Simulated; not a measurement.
# Ga2Gd, r2SCAN +U: a self-consistent calculation at fixed positions

Program: an electronic-structure code (development build), plane waves with its own PAW datasets. The cell is a known structure type with other elements put in, then strained and with its atoms displaced. It was generated, and needn't be a real material.

## Input

Lengths are in Å, energies in eV and positions fractional. Keys for the starting density, mixing and convergence are left out.

```yaml
crystal:
  lattice:
    - [4.161976, 0.005169, -0.006812]
    - [-2.076511, 3.549831, -0.013008]
    - [-0.00664, -0.018477, 4.038765]
  atoms:
    - { symbol: Ga, position: [0.338402, 0.682523, 0.521353] }
    - { symbol: Ga, position: [0.658974, 0.326579, 0.482698] }
    - { symbol: Gd, position: [0.997794, 0.002609, 0.989333] }
kpoints:
  mp_grid: { grid: [5, 5, 5], shift: [0.5, 0.0, 0.5] }
magnetization:
  spin_polarized: true
scf:
  occupations: { method: fermi_dirac, width: 0.0602 }
hamiltonian:
  pseudopotentials: { kind: paw }
  xc: r2scan
  hubbard:
    projectors: all-electron-ortho-atomic
    sites: [{ species: Gd, l: f, u_eff: 3.36 }]
basis:
  ecutwfc: 500
```

## Result

- Free energy: -16928.8061 eV per cell, -5642.9354 eV per atom (its zero depends on the PAW datasets)
- Energy extrapolated to zero smearing: -16928.8003 eV per cell
- Valence electrons: 44
- k-points at the start of the run: 63
- Spin: collinear
- Total spin moment of the cell: about 7.2 μB

Electrons near each atom are the smooth valence density's integral over a sphere (radii in Å: Ga 1.40, Gd 1.40). The spheres may overlap, only waves up to 11 Å⁻¹ are summed, and the values aren't ionic charges. The spin moments are the program's own, from other spheres that don't overlap.

| Atom | Electrons | Spin moment, μB |
|---|---|---|
| Ga 1 | 12.39 | -0.02 |
| Ga 2 | 12.39 | -0.02 |
| Gd 3 | 15.78 | 7.14 |

Eigenvalues of the Hubbard occupation matrices (spin up; spin down):

- Gd 3 4f: 1.00 1.00 1.00 1.00 1.00 1.00 1.00; 0.00 0.00 0.00 0.00 0.00 0.00 0.01

Long-wave Fourier components of the smooth valence density, as its integral over the cell times exp(-iG·r), in electrons:

| h k l | d, Å | Re | Im |
|---|---|---|---|
| 0 0 1 | 4.039 | -7.93 | 1.14 |
| 1 0 0 | 3.595 | 1.17 | 0.08 |
| 1 -1 0 | 3.587 | 1.32 | -0.03 |
| 0 1 0 | 3.552 | 3.07 | 0.06 |
| 1 0 -1 | 2.695 | 16.6 | -0.34 |
| 1 -1 1 | 2.684 | 16.4 | 1.08 |
| 1 -1 -1 | 2.680 | 20.0 | 0.19 |
| 0 1 -1 | 2.679 | 18.5 | -0.92 |
| 1 0 1 | 2.675 | 20.1 | 0.70 |
| 0 1 1 | 2.655 | 14.7 | 0.24 |
| 2 -1 0 | 2.081 | 21.1 | 0.94 |
| 1 1 0 | 2.061 | 20.8 | -0.30 |
| 1 -2 0 | 2.056 | 20.7 | 1.23 |
| 0 0 2 | 2.019 | 20.0 | 0.53 |

This state isn't known to be the ground state.
